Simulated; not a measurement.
# NaAg, PBE: a self-consistent calculation at fixed positions

Program: an electronic-structure code (development build), plane waves with its own PAW datasets. The cell is a known structure type with other elements put in, then strained and with its atoms displaced. It was generated, and needn't be a real material.

## Input

Lengths are in Å, energies in eV and positions fractional. Keys for the starting density, mixing and convergence are left out.

```yaml
crystal:
  lattice:
    - [3.454357, -0.015781, -0.010508]
    - [-0.015781, 3.507361, -0.000936]
    - [-0.010508, -0.000936, 3.453011]
  atoms:
    - { symbol: Na, position: [0.008217, 0.01415, 0.982191] }
    - { symbol: Ag, position: [0.506181, 0.489266, 0.477116] }
kpoints:
  mp_grid: { grid: [5, 5, 5], shift: [0.0, 0.0, 0.5] }
magnetization:
  spin_polarized: false
scf:
  occupations: { method: fermi_dirac, width: 0.1234 }
  lower_state_search: "off"
hamiltonian:
  pseudopotentials: { kind: paw }
  xc: pbe
basis:
  ecutwfc: 420
```

## Result

- Free energy: -9076.8638 eV per cell, -4538.4319 eV per atom (its zero depends on the PAW datasets)
- Energy extrapolated to zero smearing: -9076.8444 eV per cell
- Valence electrons: 28
- k-points at the start of the run: 63
- Spin: not polarised

Electrons near each atom are the smooth valence density's integral over a sphere (radii in Å: Na 1.40, Ag 1.40). The spheres may overlap, only waves up to 11 Å⁻¹ are summed, and the values aren't ionic charges.

| Atom | Electrons |
|---|---|
| Na 1 | 8.40 |
| Ag 2 | 17.98 |

Long-wave Fourier components of the smooth valence density, as its integral over the cell times exp(-iG·r), in electrons:

| h k l | d, Å | Re | Im |
|---|---|---|---|
| 0 1 0 | 3.507 | -6.92 | -1.57 |
| 1 0 0 | 3.454 | -6.84 | 0.17 |
| 0 0 1 | 3.453 | -6.73 | -1.20 |
| 1 -1 0 | 2.472 | 16.7 | -0.91 |
| 0 1 -1 | 2.461 | 16.6 | -2.02 |
| 0 1 1 | 2.460 | 16.5 | 2.37 |
| 1 1 0 | 2.450 | 16.6 | -0.54 |
| 1 0 -1 | 2.450 | 16.4 | -2.91 |
| 1 0 1 | 2.435 | 16.5 | 1.47 |
| 1 -1 -1 | 2.014 | -2.83 | 1.69 |
| 1 -1 1 | 2.006 | -3.10 | 0.48 |
| 1 1 -1 | 2.003 | -3.15 | -0.37 |
| 1 1 1 | 1.994 | -2.88 | -1.58 |
| 0 2 0 | 1.754 | 11.5 | 0.09 |

This state isn't known to be the ground state.
